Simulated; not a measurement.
# Co3Ba3O6, PBE +U: a self-consistent calculation at fixed positions

Program: an electronic-structure code (development build), plane waves with its own PAW datasets. The cell matches entry 2310969 of the Crystallography Open Database, at 0.986 times its volume per atom.

## Input

Lengths are in Å, energies in eV and positions fractional. Keys for the starting density, mixing and convergence are left out.

```yaml
crystal:
  lattice:
    - [5.82207118, 0.0, 0.0]
    - [-2.91103559, 5.04206293, 0.0]
    - [0.0, 0.0, 6.69786992]
  atoms:
    - { symbol: Co, position: [0.5, 0.0, 0.3333] }
    - { symbol: Co, position: [0.0, 0.5, 0.66663] }
    - { symbol: Co, position: [0.5, 0.5, 0.99997] }
    - { symbol: Ba, position: [0.65, 0.0, 0.8333] }
    - { symbol: Ba, position: [0.0, 0.65, 0.16663] }
    - { symbol: Ba, position: [0.35, 0.35, 0.49997] }
    - { symbol: O, position: [0.41, 0.19, 0.15] }
    - { symbol: O, position: [0.81, 0.22, 0.48333] }
    - { symbol: O, position: [0.78, 0.59, 0.81667] }
    - { symbol: O, position: [0.19, 0.41, 0.85] }
    - { symbol: O, position: [0.22, 0.81, 0.51667] }
    - { symbol: O, position: [0.59, 0.78, 0.18333] }
kpoints:
  mp_grid: { grid: [4, 4, 3], shift: [0.0, 0.0, 0.0] }
magnetization:
  spin_polarized: true
scf:
  occupations: { method: gaussian, width: 0.2903 }
hamiltonian:
  pseudopotentials: { kind: paw }
  xc: pbe
  hubbard:
    projectors: all-electron-ortho-atomic
    sites: [{ species: Co, l: d, u_eff: 3.41 }]
basis:
  ecutwfc: 420
```

## Result

- Free energy: -36631.0656 eV per cell, -3052.5888 eV per atom (its zero depends on the PAW datasets)
- Energy extrapolated to zero smearing: -36631.0656 eV per cell
- Valence electrons: 117
- k-points at the start of the run: 26 (the crystal's symmetry wasn't imposed)
- Spin: collinear
- Total spin moment of the cell: about -3.0 μB

Electrons near each atom are the smooth valence density's integral over a sphere (radii in Å: Co 1.39, Ba 1.40, O 0.95). The spheres may overlap, only waves up to 11 Å⁻¹ are summed, and the values aren't ionic charges. The spin moments are the program's own, from other spheres that don't overlap.

| Atom | Electrons | Spin moment, μB |
|---|---|---|
| Co 1 | 17.45 | -2.25 |
| Co 2 | 17.45 | -2.25 |
| Co 3 | 17.46 | 2.19 |
| Ba 4 | 7.43 | 0.00 |
| Ba 5 | 7.43 | 0.00 |
| Ba 6 | 7.42 | -0.02 |
| O 7 | 5.70 | 0.00 |
| O 8 | 5.70 | -0.12 |
| O 9 | 5.70 | -0.01 |
| O 10 | 5.70 | 0.00 |
| O 11 | 5.71 | -0.12 |
| O 12 | 5.70 | -0.01 |

Long-wave Fourier components of the smooth valence density, as the integral over the cell of the density times exp(-iG·r), in electrons:

| h k l | d, Å | Re | Im |
|---|---|---|---|
| 0 1 0 | 5.042 | -19.3 | 0.00 |
| 1 0 0 | 5.042 | -19.3 | 0.00 |
| 1 -1 0 | 5.042 | -19.3 | 0.00 |
| 0 1 1 | 4.028 | -12.5 | -21.7 |
| 0 1 -1 | 4.028 | -18.8 | 32.6 |
| 1 0 1 | 4.028 | -18.8 | 32.6 |
| 1 0 -1 | 4.028 | -12.5 | -21.7 |
| 1 -1 1 | 4.028 | 25.1 | 0.00 |
| 1 -1 -1 | 4.028 | 37.7 | -0.01 |
| 1 1 0 | 2.911 | -21.6 | 5.41 |
| 1 -2 0 | 2.911 | -21.7 | 5.41 |
| 2 -1 0 | 2.911 | -21.7 | -5.41 |
| 0 1 2 | 2.790 | -5.86 | 10.1 |
| 0 1 -2 | 2.790 | -13.1 | -22.7 |

This state isn't known to be the ground state.
